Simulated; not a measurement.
# SBa, PBE: a self-consistent calculation at fixed positions

Program: an electronic-structure code (development build), plane waves with its own PAW datasets. The cell is a known structure type with other elements put in, then strained and with its atoms displaced. It was generated, and needn't be a real material.

## Input

Lengths are in Å, energies in eV and positions fractional. Keys for the starting density, mixing and convergence are left out.

```yaml
crystal:
  lattice:
    - [0.073173, 2.974612, 3.074564]
    - [3.081808, 0.06178, 3.085957]
    - [3.094896, 2.999093, 0.048692]
  atoms:
    - { symbol: S, position: [0.523256, 0.509357, 0.485059] }
    - { symbol: Ba, position: [0.012565, 0.975912, 0.002079] }
kpoints:
  mp_grid: { grid: [5, 5, 5], shift: [0.5, 0.5, 0.0] }
magnetization:
  spin_polarized: false
scf:
  occupations: { method: fermi_dirac }
  lower_state_search: "off"
hamiltonian:
  pseudopotentials: { kind: paw }
  xc: pbe
basis:
  ecutwfc: 420
```

## Result

- Free energy: -6855.4561 eV per cell, -3427.7281 eV per atom (its zero depends on the PAW datasets)
- Energy extrapolated to zero smearing: -6855.4561 eV per cell
- Valence electrons: 16
- k-points at the start of the run: 63
- Spin: not polarised

Electrons near each atom are the smooth valence density's integral over a sphere (radii in Å: S 1.32, Ba 1.40). The spheres may overlap, only waves up to 11 Å⁻¹ are summed, and the values aren't ionic charges.

| Atom | Electrons |
|---|---|
| S 1 | 5.45 |
| Ba 2 | 7.47 |

Long-wave Fourier components of the smooth valence density, as its integral over the cell times exp(-iG·r), in electrons:

| h k l | d, Å | Re | Im |
|---|---|---|---|
| 1 1 1 | 3.558 | 1.03 | 0.66 |
| 0 0 1 | 3.484 | 1.00 | -0.38 |
| 0 1 0 | 3.461 | 0.94 | 0.86 |
| 1 0 0 | 3.445 | 1.00 | 0.15 |
| 1 1 0 | 3.055 | 6.36 | -0.34 |
| 0 1 1 | 3.050 | 6.39 | 0.58 |
| 1 0 1 | 2.955 | 6.03 | -0.45 |
| 1 2 1 | 2.180 | 2.52 | 0.10 |
| 1 1 2 | 2.153 | 2.43 | 0.04 |
| 1 0 -1 | 2.138 | 2.34 | -0.34 |
| 2 1 1 | 2.137 | 2.32 | -0.29 |
| 0 1 -1 | 2.111 | 2.21 | 0.05 |
| 1 -1 0 | 2.093 | 2.11 | -0.35 |
| 1 2 2 | 1.861 | 0.12 | 0.16 |

This state isn't known to be the ground state.
